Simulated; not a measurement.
# Pt5CMn, r2SCAN: a self-consistent calculation at fixed positions

Program: an electronic-structure code (development build), plane waves with its own PAW datasets. The cell is a known structure type with other elements put in, then strained and with its atoms displaced. It was generated, and needn't be a real material.

## Input

Lengths are in Å, energies in eV and positions fractional. Keys for the starting density, mixing and convergence are left out.

```yaml
crystal:
  lattice:
    - [3.73514, 0.002916, -0.031641]
    - [0.002916, 3.75739, -0.205095]
    - [-0.057087, -0.37003, 6.973734]
  atoms:
    - { symbol: Pt, position: [0.997022, 0.502497, 0.26735] }
    - { symbol: Pt, position: [0.509432, 0.992142, 0.273151] }
    - { symbol: Pt, position: [0.003771, 0.511118, 0.726669] }
    - { symbol: Pt, position: [0.494161, 0.006755, 0.715402] }
    - { symbol: Pt, position: [0.9874, 0.997911, 0.007672] }
    - { symbol: C, position: [0.005402, 0.992271, 0.504421] }
    - { symbol: Mn, position: [0.489102, 0.498707, 0.99727] }
kpoints:
  mp_grid: { grid: [5, 5, 3], shift: [0.5, 0.0, 0.5] }
magnetization:
  spin_polarized: false
scf:
  occupations: { method: methfessel_paxton, width: 0.0961 }
  lower_state_search: "off"
hamiltonian:
  pseudopotentials: { kind: paw }
  xc: r2scan
basis:
  ecutwfc: 500
```

## Result

- Free energy: -66835.0313 eV per cell, -9547.8616 eV per atom (its zero depends on the PAW datasets)
- Energy extrapolated to zero smearing: -66835.0307 eV per cell
- Valence electrons: 109
- k-points at the start of the run: 38
- Spin: not polarised

Electrons near each atom are the smooth valence density's integral over a sphere (radii in Å: Pt 1.40, C 1.06, Mn 1.40). The spheres may overlap, only waves up to 11 Å⁻¹ are summed, and the values aren't ionic charges.

| Atom | Electrons |
|---|---|
| Pt 1 | 17.27 |
| Pt 2 | 17.22 |
| Pt 3 | 17.22 |
| Pt 4 | 17.17 |
| Pt 5 | 17.44 |
| C 6 | 3.40 |
| Mn 7 | 14.81 |

Long-wave Fourier components of the smooth valence density, as its integral over the cell times exp(-iG·r), in electrons:

| h k l | d, Å | Re | Im |
|---|---|---|---|
| 0 0 1 | 6.942 | 16.5 | -0.73 |
| 0 1 0 | 3.741 | 3.83 | 1.40 |
| 1 0 0 | 3.735 | 3.88 | 0.35 |
| 0 0 2 | 3.471 | -20.4 | -3.47 |
| 0 1 -1 | 3.452 | -3.34 | 0.61 |
| 1 0 -1 | 3.312 | -2.08 | 0.89 |
| 1 0 1 | 3.267 | 1.24 | -0.34 |
| 0 1 1 | 3.155 | -2.43 | -0.90 |
| 0 1 -2 | 2.693 | 2.78 | 1.23 |
| 1 1 0 | 2.643 | -17.2 | 2.65 |
| 1 -1 0 | 2.643 | -17.1 | 0.57 |
| 1 0 -2 | 2.564 | 1.35 | 0.57 |
| 1 1 -1 | 2.546 | 22.8 | 1.40 |
| 1 -1 1 | 2.524 | 23.6 | 1.31 |

This state isn't known to be the ground state.
